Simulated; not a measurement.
# Ag3Sc, a composed functional: a self-consistent calculation at fixed positions

Program: an electronic-structure code (development build), plane waves with its own PAW datasets. The cell is a known structure type with other elements put in, at an estimated volume. It was generated, and needn't be a real material.

## Input

Lengths are in Å, energies in eV and positions fractional. Keys for the starting density, mixing and convergence are left out.

```yaml
crystal:
  lattice:
    - [4.215908, 0.0, 0.0]
    - [0.0, 4.215908, 0.0]
    - [0.0, 0.0, 4.215908]
  atoms:
    - { symbol: Ag, position: [0.0, 0.5, 0.5] }
    - { symbol: Ag, position: [0.5, 0.0, 0.5] }
    - { symbol: Ag, position: [0.5, 0.5, 0.0] }
    - { symbol: Sc, position: [0.0, 0.0, 0.0] }
kpoints:
  mp_grid: { grid: [3, 3, 3], shift: [0, 0, 0] }
magnetization:
  spin_polarized: false
scf:
  occupations: { method: cold, width: 0.011 }
hamiltonian:
  pseudopotentials: { kind: paw }
  xc:
    exchange: hjs_pbesol
    correlation: pbesol
    exx: { coeff: 0.24, omega: 0.155 }
basis:
  ecutwfc: 420
```

## Result

The hybrid ran on the mesh above. Its free energy and density were then corrected to a 4×4×4 mesh, by adding the change that a PBEsol run showed between the two meshes.

- Free energy: -24748.5612 eV per cell, -6187.1403 eV per atom (its zero depends on the PAW datasets)
- Valence electrons: 68
- k-points at the start of the run: 4
- Spin: not polarised

Electrons near each atom are the smooth valence density's integral over a sphere (radii in Å: Ag 1.40, Sc 1.40). The spheres may overlap, only waves up to 11 Å⁻¹ are summed, and the values aren't ionic charges.

| Atom | Electrons |
|---|---|
| Ag 1 | 18.14 |
| Ag 2 | 18.14 |
| Ag 3 | 18.14 |
| Sc 4 | 9.30 |

Long-wave Fourier components of the smooth valence density, as its integral over the cell times exp(-iG·r), in electrons:

| h k l | d, Å | Re | Im |
|---|---|---|---|
| 0 0 1 | 4.216 | -7.47 | 0.00 |
| 0 1 0 | 4.216 | -7.47 | 0.00 |
| 1 0 0 | 4.216 | -7.47 | 0.00 |
| 0 1 1 | 2.981 | -6.45 | 0.00 |
| 0 1 -1 | 2.981 | -6.45 | 0.00 |
| 1 0 1 | 2.981 | -6.45 | 0.00 |
| 1 0 -1 | 2.981 | -6.45 | 0.00 |
| 1 1 0 | 2.981 | -6.45 | 0.00 |
| 1 -1 0 | 2.981 | -6.45 | 0.00 |
| 1 1 1 | 2.434 | 36.6 | 0.00 |
| 1 1 -1 | 2.434 | 36.6 | 0.00 |
| 1 -1 1 | 2.434 | 36.6 | 0.00 |
| 1 -1 -1 | 2.434 | 36.6 | 0.00 |
| 0 0 2 | 2.108 | 31.1 | 0.00 |

This state isn't known to be the ground state.
